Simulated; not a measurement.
# Hg4Al4S8, r2SCAN: a self-consistent calculation at fixed positions

Program: an electronic-structure code (development build), plane waves with its own PAW datasets. The cell is a known structure type with other elements put in, at an estimated volume. It was generated, and needn't be a real material.

## Input

Lengths are in Å, energies in eV and positions fractional. Keys for the starting density, mixing and convergence are left out.

```yaml
crystal:
  lattice:
    - [3.953392, 0.0, 0.0]
    - [0.0, 13.499411, 0.0]
    - [0.0, 0.0, 6.885325]
  atoms:
    - { symbol: Hg, position: [0.5, 0.14228, 0.96341] }
    - { symbol: Hg, position: [0.5, 0.85772, 0.46341] }
    - { symbol: Hg, position: [0.5, 0.3504, 0.63213] }
    - { symbol: Hg, position: [0.5, 0.6496, 0.13213] }
    - { symbol: Al, position: [0.0, 0.10168, 0.4692] }
    - { symbol: Al, position: [0.0, 0.89832, 0.9692] }
    - { symbol: Al, position: [0.0, 0.39172, 0.1472] }
    - { symbol: Al, position: [0.0, 0.60828, 0.6472] }
    - { symbol: S, position: [0.5, 0.47032, 0.8572] }
    - { symbol: S, position: [0.5, 0.52968, 0.3572] }
    - { symbol: S, position: [0.0, 0.2247, 0.8509] }
    - { symbol: S, position: [0.0, 0.7753, 0.3509] }
    - { symbol: S, position: [0.5, 0.26083, 0.3586] }
    - { symbol: S, position: [0.5, 0.73917, 0.8586] }
    - { symbol: S, position: [0.5, 0.01657, 0.1926] }
    - { symbol: S, position: [0.5, 0.98343, 0.6926] }
kpoints:
  mp_grid: { grid: [5, 2, 3], shift: [0.5, 0.0, 0.0] }
magnetization:
  spin_polarized: false
scf:
  occupations: { method: fermi_dirac, width: 0.0318 }
  lower_state_search: "off"
hamiltonian:
  pseudopotentials: { kind: paw }
  xc: r2scan
total_charge: 1
basis:
  ecutwfc: 500
```

## Result

- Free energy: -64726.1531 eV per cell, -4045.3846 eV per atom (its zero depends on the PAW datasets)
- Energy extrapolated to zero smearing: -64726.1433 eV per cell
- Valence electrons: 139
- k-points at the start of the run: 12
- Spin: not polarised

Electrons near each atom are the smooth valence density's integral over a sphere (radii in Å: Hg 1.40, Al 1.40, S 1.32). The spheres may overlap, only waves up to 11 Å⁻¹ are summed, and the values aren't ionic charges.

| Atom | Electrons |
|---|---|
| Hg 1 | 18.79 |
| Hg 2 | 18.79 |
| Hg 3 | 18.82 |
| Hg 4 | 18.82 |
| Al 5 | 1.38 |
| Al 6 | 1.38 |
| Al 7 | 1.37 |
| Al 8 | 1.37 |
| S 9 | 5.30 |
| S 10 | 5.30 |
| S 11 | 5.36 |
| S 12 | 5.36 |
| S 13 | 5.30 |
| S 14 | 5.30 |
| S 15 | 5.28 |
| S 16 | 5.28 |

Long-wave Fourier components of the smooth valence density, as its integral over the cell times exp(-iG·r), in electrons:

| h k l | d, Å | Re | Im |
|---|---|---|---|
| 0 1 0 | 13.499 | 2.75 | 0.00 |
| 0 2 0 | 6.750 | -17.0 | 0.00 |
| 0 1 1 | 6.134 | 25.6 | -7.89 |
| 0 1 -1 | 6.134 | -25.6 | -7.89 |
| 0 2 1 | 4.820 | -15.1 | -48.8 |
| 0 2 -1 | 4.820 | 15.1 | -48.8 |
| 0 3 0 | 4.500 | 0.65 | 0.00 |
| 1 0 0 | 3.953 | -71.0 | 0.00 |
| 1 1 0 | 3.794 | 0.51 | 0.00 |
| 1 -1 0 | 3.794 | 0.51 | 0.00 |
| 0 3 1 | 3.767 | 9.49 | -9.58 |
| 0 3 -1 | 3.767 | -9.49 | -9.58 |
| 0 0 2 | 3.443 | 13.6 | -1.46 |
| 1 2 0 | 3.411 | 2.87 | 0.00 |

This state isn't known to be the ground state.
